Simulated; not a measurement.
# Na4HgAs2, r2SCAN: a self-consistent calculation at fixed positions

Program: an electronic-structure code (development build), plane waves with its own PAW datasets. The cell is a known structure type with other elements put in, then strained and with its atoms displaced. It was generated, and needn't be a real material.

## Input

Lengths are in Å, energies in eV and positions fractional. Keys for the starting density, mixing and convergence are left out.

```yaml
crystal:
  lattice:
    - [5.144357, 0.0101, -0.003014]
    - [-2.563431, 4.478302, -0.0101]
    - [-0.010937, -3.011598, 8.850865]
  atoms:
    - { symbol: Na, position: [0.213693, 0.406325, 0.625439] }
    - { symbol: Na, position: [0.757985, 0.556129, 0.368028] }
    - { symbol: Hg, position: [0.992424, 0.009644, 0.997348] }
    - { symbol: As, position: [0.073647, 0.173561, 0.263311] }
    - { symbol: As, position: [0.928735, 0.834959, 0.736719] }
    - { symbol: Na, position: [0.432424, 0.814567, 0.222288] }
    - { symbol: Na, position: [0.571366, 0.202425, 0.781971] }
kpoints:
  mp_grid: { grid: [4, 4, 2], shift: [0.5, 0.0, 0.0] }
magnetization:
  spin_polarized: false
scf:
  occupations: { method: fermi_dirac }
  lower_state_search: "off"
hamiltonian:
  pseudopotentials: { kind: paw }
  xc: r2scan
basis:
  ecutwfc: 500
```

## Result

- Free energy: -29514.5438 eV per cell, -4216.3634 eV per atom (its zero depends on the PAW datasets)
- Energy extrapolated to zero smearing: -29514.5434 eV per cell
- Valence electrons: 86
- k-points at the start of the run: 16
- Spin: not polarised

Electrons near each atom are the smooth valence density's integral over a sphere (radii in Å: Na 1.40, Hg 1.40, As 1.40). The spheres may overlap, only waves up to 11 Å⁻¹ are summed, and the values aren't ionic charges.

| Atom | Electrons |
|---|---|
| Na 1 | 8.21 |
| Na 2 | 8.22 |
| Hg 3 | 18.85 |
| As 4 | 14.20 |
| As 5 | 14.24 |
| Na 6 | 8.26 |
| Na 7 | 8.26 |

Long-wave Fourier components of the smooth valence density, as its integral over the cell times exp(-iG·r), in electrons:

| h k l | d, Å | Re | Im |
|---|---|---|---|
| 0 0 1 | 8.843 | 7.82 | 0.03 |
| 0 1 -1 | 4.424 | 27.9 | -0.84 |
| 0 0 2 | 4.421 | -23.7 | 0.88 |
| 1 0 0 | 4.405 | 26.6 | 0.93 |
| 1 -1 0 | 4.392 | 30.3 | 1.53 |
| 0 1 0 | 4.241 | 19.3 | -3.09 |
| 1 0 -1 | 4.240 | 16.0 | -0.40 |
| 1 -1 1 | 4.225 | 22.4 | 2.51 |
| 0 1 -2 | 3.723 | -2.39 | -0.17 |
| 1 0 1 | 3.700 | 3.13 | 2.19 |
| 1 -1 -1 | 3.695 | -5.47 | 0.05 |
| 1 0 -2 | 3.424 | 20.3 | 1.22 |
| 0 1 1 | 3.416 | 20.5 | 0.84 |
| 1 -1 2 | 3.414 | 19.5 | 1.90 |

This state isn't known to be the ground state.
